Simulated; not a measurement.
# H2Ge2Sr2Ga2, a composed functional: a self-consistent calculation at fixed positions

Program: an electronic-structure code (development build), plane waves with its own PAW datasets. The cell is strained, with displaced atoms. It was generated, and needn't be a real material.

## Input

Lengths are in Å, energies in eV and positions fractional. Keys for the starting density, mixing and convergence are left out.

```yaml
crystal:
  lattice:
    - [2.148377, 3.834709, -5.180584]
    - [-2.161191, 3.791958, -0.036766]
    - [2.218871, 3.775109, 5.166728]
  atoms:
    - { symbol: H, position: [0.359292, 0.683239, 0.247728] }
    - { symbol: H, position: [0.882174, 0.686022, 0.782791] }
    - { symbol: Ge, position: [0.434136, 0.341937, 0.886289] }
    - { symbol: Ge, position: [0.972273, 0.297038, 0.371207] }
    - { symbol: Sr, position: [0.989491, 0.028095, 0.016826] }
    - { symbol: Sr, position: [0.523719, 0.931493, 0.523762] }
    - { symbol: Ga, position: [0.08021, 0.702467, 0.618656] }
    - { symbol: Ga, position: [0.575158, 0.650607, 0.101819] }
kpoints:
  mp_grid: { grid: [3, 5, 3], shift: [0.0, 0.0, 0.5] }
magnetization:
  spin_polarized: false
scf:
  occupations: { method: fermi_dirac }
  lower_state_search: "off"
hamiltonian:
  pseudopotentials: { kind: paw }
  xc: { exchange: rpw86, correlation: vwn5 }
basis:
  ecutwfc: 420
```

## Result

- Free energy: -23708.7626 eV per cell, -2963.5953 eV per atom (its zero depends on the PAW datasets)
- Energy extrapolated to zero smearing: -23708.7586 eV per cell
- Valence electrons: 76
- k-points at the start of the run: 23
- Spin: not polarised

Electrons near each atom are the smooth valence density's integral over a sphere (radii in Å: H 0.66, Ge 1.40, Sr 1.40, Ga 1.40). The spheres may overlap, only waves up to 11 Å⁻¹ are summed, and the values aren't ionic charges.

| Atom | Electrons |
|---|---|
| H 1 | 0.69 |
| H 2 | 0.70 |
| Ge 3 | 13.08 |
| Ge 4 | 13.04 |
| Sr 5 | 8.03 |
| Sr 6 | 7.99 |
| Ga 7 | 12.12 |
| Ga 8 | 12.06 |

Long-wave Fourier components of the smooth valence density, as its integral over the cell times exp(-iG·r), in electrons:

| h k l | d, Å | Re | Im |
|---|---|---|---|
| 0 0 1 | 6.123 | 1.89 | 0.40 |
| 1 0 0 | 6.087 | 0.88 | -1.65 |
| 1 0 -1 | 5.173 | -27.6 | 6.45 |
| 1 1 0 | 4.045 | 4.45 | -2.42 |
| 0 1 1 | 3.997 | -8.36 | -3.56 |
| 1 1 1 | 3.798 | -15.2 | 0.96 |
| 1 0 1 | 3.781 | -8.43 | -1.05 |
| 0 1 0 | 3.761 | -7.96 | 1.20 |
| 1 0 -2 | 3.145 | -5.19 | 0.12 |
| 2 0 -1 | 3.131 | 0.78 | 6.93 |
| 2 1 0 | 3.079 | 19.9 | -4.04 |
| 1 1 -1 | 3.068 | 36.4 | 1.27 |
| 0 0 2 | 3.062 | 11.8 | -0.45 |
| 0 1 2 | 3.045 | 40.4 | -0.82 |

This state isn't known to be the ground state.
